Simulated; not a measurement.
# O8La4AuLi, r2SCAN: a self-consistent calculation at fixed positions

Program: an electronic-structure code (development build), plane waves with its own PAW datasets. The cell matches entry 1510248 of the Crystallography Open Database, at 1.019 times its volume per atom.

## Input

Lengths are in Å, energies in eV and positions fractional. Keys for the starting density, mixing and convergence are left out.

```yaml
crystal:
  lattice:
    - [-5.804675, 0.0, 0.0]
    - [0.0, -5.798536, 0.0]
    - [0.0, 2.899268, 6.27259]
  atoms:
    - { symbol: O, position: [0.747, 0.7532, 0.0] }
    - { symbol: O, position: [0.253, 0.2468, 0.0] }
    - { symbol: O, position: [0.747, 0.2468, 0.0] }
    - { symbol: O, position: [0.253, 0.7532, 0.0] }
    - { symbol: La, position: [0.0, 0.14907, 0.29814] }
    - { symbol: La, position: [0.0, 0.85093, 0.70186] }
    - { symbol: La, position: [0.5, 0.35036, 0.70072] }
    - { symbol: La, position: [0.5, 0.64964, 0.29928] }
    - { symbol: Au, position: [0.5, 0.0, 0.0] }
    - { symbol: O, position: [0.7508, 0.0, 0.5] }
    - { symbol: O, position: [0.2492, 0.5, 0.5] }
    - { symbol: O, position: [0.2492, 0.0, 0.5] }
    - { symbol: O, position: [0.7508, 0.5, 0.5] }
    - { symbol: Li, position: [0.0, 0.5, 0.0] }
kpoints:
  mp_grid: { grid: [3, 4, 3], shift: [0.5, 0.5, 0.0] }
magnetization:
  spin_polarized: false
scf:
  occupations: { method: gaussian, width: 0.0278 }
  lower_state_search: "off"
hamiltonian:
  pseudopotentials: { kind: paw }
  xc: r2scan
basis:
  ecutwfc: 500
```

## Result

- Free energy: -42996.9082 eV per cell, -3071.2077 eV per atom (its zero depends on the PAW datasets)
- Energy extrapolated to zero smearing: -42996.9082 eV per cell
- Valence electrons: 114
- k-points at the start of the run: 12
- Spin: not polarised

Electrons near each atom are the smooth valence density's integral over a sphere (radii in Å: O 0.95, La 1.40, Au 1.40, Li 1.40). The spheres may overlap, only waves up to 11 Å⁻¹ are summed, and the values aren't ionic charges.

| Atom | Electrons |
|---|---|
| O 1 | 5.66 |
| O 2 | 5.66 |
| O 3 | 5.66 |
| O 4 | 5.66 |
| La 5 | 8.22 |
| La 6 | 8.22 |
| La 7 | 8.21 |
| La 8 | 8.21 |
| Au 9 | 18.20 |
| O 10 | 5.73 |
| O 11 | 5.73 |
| O 12 | 5.73 |
| O 13 | 5.73 |
| Li 14 | 3.03 |

Long-wave Fourier components of the smooth valence density, as its integral over the cell times exp(-iG·r), in electrons:

| h k l | d, Å | Re | Im |
|---|---|---|---|
| 0 0 1 | 6.273 | 8.88 | 0.00 |
| 1 0 0 | 5.805 | -14.2 | 0.00 |
| 0 1 0 | 5.263 | 14.0 | 0.00 |
| 0 1 -1 | 5.263 | 14.0 | 0.00 |
| 1 0 1 | 4.260 | -12.8 | 0.00 |
| 1 0 -1 | 4.260 | -12.8 | 0.00 |
| 1 1 0 | 3.899 | -2.20 | 0.00 |
| 1 1 -1 | 3.899 | -2.20 | 0.00 |
| 1 -1 0 | 3.899 | -2.20 | 0.00 |
| 1 -1 1 | 3.899 | -2.20 | 0.00 |
| 0 1 1 | 3.392 | 11.1 | 0.00 |
| 0 1 -2 | 3.392 | 11.1 | 0.00 |
| 0 0 2 | 3.136 | 37.3 | 0.00 |
| 1 1 1 | 2.929 | -27.9 | 0.00 |

This state isn't known to be the ground state.
